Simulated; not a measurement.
# Br4Ag4, r2SCANh: a self-consistent calculation at fixed positions

Program: an electronic-structure code (development build), plane waves with its own PAW datasets. The cell is strained, with displaced atoms. It was generated, and needn't be a real material.

## Input

Lengths are in Å, energies in eV and positions fractional. Keys for the starting density, mixing and convergence are left out.

```yaml
crystal:
  lattice:
    - [-2.903414, 0.038208, 2.832688]
    - [3.049431, -5.635493, 2.902289]
    - [3.177641, 5.840119, 3.183331]
  atoms:
    - { symbol: Br, position: [0.015632, 0.242862, 0.749214] }
    - { symbol: Br, position: [0.002966, 0.75448, 0.26011] }
    - { symbol: Br, position: [0.501994, 0.251647, 0.255844] }
    - { symbol: Br, position: [0.497428, 0.756662, 0.753574] }
    - { symbol: Ag, position: [0.985059, 0.989723, 0.009844] }
    - { symbol: Ag, position: [0.997039, 0.495623, 0.5036] }
    - { symbol: Ag, position: [0.494817, 0.999563, 0.495839] }
    - { symbol: Ag, position: [0.507218, 0.488648, 0.997743] }
kpoints:
  mp_grid: { grid: [3, 2, 2], shift: [0, 0, 0] }
magnetization:
  spin_polarized: false
scf:
  occupations: { method: fermi_dirac }
hamiltonian:
  pseudopotentials: { kind: paw }
  xc: r2scanh
basis:
  ecutwfc: 500
```

## Result

The hybrid ran on the mesh above. Its free energy and density were then corrected to a 5×3×3 mesh, by adding the change that an r2SCAN run showed between the two meshes.

- Free energy: -41589.2494 eV per cell, -5198.6562 eV per atom (its zero depends on the PAW datasets)
- Valence electrons: 104
- k-points at the start of the run: 8
- Spin: not polarised

Electrons near each atom are the smooth valence density's integral over a sphere (radii in Å: Br 1.40, Ag 1.40). The spheres may overlap, only waves up to 11 Å⁻¹ are summed, and the values aren't ionic charges.

| Atom | Electrons |
|---|---|
| Br 1 | 6.09 |
| Br 2 | 6.10 |
| Br 3 | 6.10 |
| Br 4 | 6.09 |
| Ag 5 | 17.83 |
| Ag 6 | 17.83 |
| Ag 7 | 17.85 |
| Ag 8 | 17.81 |

Long-wave Fourier components of the smooth valence density, as the integral over the cell of the density times exp(-iG·r), in electrons:

| h k l | d, Å | Re | Im |
|---|---|---|---|
| 0 0 1 | 7.098 | -0.53 | -0.87 |
| 0 1 0 | 6.771 | 0.64 | -0.54 |
| 0 1 -1 | 5.732 | -0.12 | 2.01 |
| 0 1 1 | 4.348 | 0.05 | -1.32 |
| 1 0 0 | 4.055 | -0.07 | 1.35 |
| 0 1 -2 | 3.563 | -0.19 | 0.32 |
| 0 0 2 | 3.549 | 41.2 | -0.35 |
| 1 0 -1 | 3.533 | -0.73 | 2.54 |
| 1 -1 0 | 3.527 | 0.24 | -1.55 |
| 1 0 1 | 3.509 | 0.18 | 1.75 |
| 0 2 -1 | 3.437 | -0.33 | 3.59 |
| 1 1 0 | 3.432 | -0.19 | 1.41 |
| 0 2 0 | 3.385 | 40.6 | 4.80 |
| 1 -1 1 | 3.341 | 40.6 | -0.83 |

This state isn't known to be the ground state.
